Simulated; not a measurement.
# Ni2Ti2O6, PBE +U: a self-consistent calculation at fixed positions

Program: an electronic-structure code (development build), plane waves with its own PAW datasets. The cell is strained, with displaced atoms. It was generated, and needn't be a real material.

## Input

Lengths are in Å, energies in eV and positions fractional. Keys for the starting density, mixing and convergence are left out.

```yaml
crystal:
  lattice:
    - [2.373611, 4.377364, -0.058914]
    - [-2.574751, 4.493492, 0.02014]
    - [-0.005179, -2.977404, 4.638233]
  atoms:
    - { symbol: Ni, position: [0.347788, 0.346619, 0.052531] }
    - { symbol: Ni, position: [0.653235, 0.650948, 0.946518] }
    - { symbol: Ti, position: [0.140303, 0.15326, 0.434556] }
    - { symbol: Ti, position: [0.860693, 0.842543, 0.561208] }
    - { symbol: O, position: [0.565146, 0.943604, 0.728365] }
    - { symbol: O, position: [0.226271, 0.573515, 0.745795] }
    - { symbol: O, position: [0.953773, 0.227252, 0.74285] }
    - { symbol: O, position: [0.441993, 0.052825, 0.268755] }
    - { symbol: O, position: [0.769994, 0.436604, 0.259342] }
    - { symbol: O, position: [0.050243, 0.772519, 0.263595] }
kpoints:
  mp_grid: { grid: [5, 4, 4], shift: [0.0, 0.5, 0.5] }
magnetization:
  spin_polarized: true
scf:
  occupations: { method: fermi_dirac }
hamiltonian:
  pseudopotentials: { kind: paw }
  xc: pbe
  hubbard:
    projectors: all-electron-ortho-atomic
    sites:
      - { species: Ni, l: d, u_eff: 6.35 }
      - { species: Ti, l: d, u_eff: 5.03 }
basis:
  ecutwfc: 420
```

## Result

- Free energy: -20078.1493 eV per cell, -2007.8149 eV per atom (its zero depends on the PAW datasets)
- Energy extrapolated to zero smearing: -20078.1493 eV per cell
- Valence electrons: 96
- k-points at the start of the run: 40
- Spin: collinear
- Total spin moment of the cell: about 4.0 μB

Electrons near each atom are the smooth valence density's integral over a sphere (radii in Å: Ni 1.38, Ti 1.40, O 0.95). The spheres may overlap, only waves up to 11 Å⁻¹ are summed, and the values aren't ionic charges. The spin moments are the program's own, from other spheres that don't overlap.

| Atom | Electrons | Spin moment, μB |
|---|---|---|
| Ni 1 | 17.50 | 1.70 |
| Ni 2 | 17.50 | 1.70 |
| Ti 3 | 12.04 | 0.04 |
| Ti 4 | 12.22 | 0.04 |
| O 5 | 5.81 | 0.04 |
| O 6 | 5.82 | 0.04 |
| O 7 | 5.76 | 0.06 |
| O 8 | 5.81 | 0.04 |
| O 9 | 5.82 | 0.04 |
| O 10 | 5.77 | 0.05 |

Long-wave Fourier components of the smooth valence density, as the integral over the cell of the density times exp(-iG·r), in electrons:

| h k l | d, Å | Re | Im |
|---|---|---|---|
| 0 0 1 | 4.623 | 9.96 | -0.12 |
| 1 1 -1 | 4.234 | -6.08 | -0.23 |
| 0 1 0 | 4.227 | -5.83 | 0.42 |
| 1 0 0 | 4.014 | -4.53 | 0.13 |
| 1 1 0 | 3.718 | -17.3 | -0.08 |
| 0 1 -1 | 3.679 | -14.6 | -0.32 |
| 1 0 -1 | 3.667 | -15.3 | -0.30 |
| 0 1 1 | 2.756 | -30.7 | -0.61 |
| 1 1 -2 | 2.744 | -31.1 | -0.13 |
| 1 0 1 | 2.642 | -28.7 | -0.02 |
| 1 2 -1 | 2.589 | 26.1 | 0.54 |
| 2 1 -1 | 2.486 | 24.6 | 0.08 |
| 1 -1 0 | 2.471 | 24.9 | -0.44 |
| 1 0 -2 | 2.355 | -1.67 | -0.44 |

This state isn't known to be the ground state.
